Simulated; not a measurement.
# Cl6Fe2, r2SCAN: a self-consistent calculation at fixed positions

Program: an electronic-structure code (development build), plane waves with its own PAW datasets. The cell is strained, with displaced atoms. It was generated, and needn't be a real material.

## Input

Lengths are in Å, energies in eV and positions fractional. Keys for the starting density, mixing and convergence are left out.

```yaml
crystal:
  lattice:
    - [5.882429, 0.003656, 0.004386]
    - [-2.938048, 5.092657, -0.006183]
    - [0.002092, -3.400734, 5.654522]
  atoms:
    - { symbol: Cl, position: [0.125398, 0.53676, 0.265874] }
    - { symbol: Cl, position: [0.724423, 0.837103, 0.261566] }
    - { symbol: Cl, position: [0.499333, 0.184009, 0.238767] }
    - { symbol: Cl, position: [0.903655, 0.460657, 0.750982] }
    - { symbol: Cl, position: [0.298315, 0.227832, 0.772016] }
    - { symbol: Cl, position: [0.551531, 0.836358, 0.769999] }
    - { symbol: Fe, position: [0.33834, 0.660087, 0.009023] }
    - { symbol: Fe, position: [0.652568, 0.328469, 0.015373] }
kpoints:
  mp_grid: { grid: [4, 4, 3], shift: [0.0, 0.0, 0.5] }
magnetization:
  spin_polarized: false
scf:
  occupations: { method: fermi_dirac, width: 0.0127 }
  lower_state_search: "off"
hamiltonian:
  pseudopotentials: { kind: paw }
  xc: r2scan
basis:
  ecutwfc: 500
```

## Result

- Free energy: -15477.5588 eV per cell, -1934.6949 eV per atom (its zero depends on the PAW datasets)
- Energy extrapolated to zero smearing: -15477.5557 eV per cell
- Valence electrons: 74
- k-points at the start of the run: 26
- Spin: not polarised

Electrons near each atom are the smooth valence density's integral over a sphere (radii in Å: Cl 1.28, Fe 1.40). The spheres may overlap, only waves up to 11 Å⁻¹ are summed, and the values aren't ionic charges.

| Atom | Electrons |
|---|---|
| Cl 1 | 6.18 |
| Cl 2 | 6.21 |
| Cl 3 | 6.35 |
| Cl 4 | 6.18 |
| Cl 5 | 6.25 |
| Cl 6 | 6.22 |
| Fe 7 | 15.86 |
| Fe 8 | 15.86 |

Long-wave Fourier components of the smooth valence density, as its integral over the cell times exp(-iG·r), in electrons:

| h k l | d, Å | Re | Im |
|---|---|---|---|
| 0 0 1 | 5.652 | 29.3 | -2.20 |
| 1 0 0 | 4.882 | -19.7 | 0.73 |
| 0 1 -1 | 4.881 | -15.3 | -1.02 |
| 1 -1 0 | 4.874 | -16.1 | 2.63 |
| 1 -1 1 | 4.369 | -11.3 | 1.57 |
| 1 0 -1 | 4.367 | -18.0 | -2.23 |
| 0 1 0 | 4.364 | -15.2 | -1.42 |
| 0 1 -2 | 3.261 | -8.42 | -1.28 |
| 1 0 1 | 3.260 | -12.5 | 0.41 |
| 1 -1 -1 | 3.254 | -9.88 | -1.87 |
| 1 1 -1 | 2.943 | 10.3 | 4.66 |
| 2 -1 0 | 2.941 | 15.7 | 0.45 |
| 1 -2 1 | 2.940 | 12.4 | -3.11 |
| 0 0 2 | 2.826 | 3.02 | -1.02 |

This state isn't known to be the ground state.
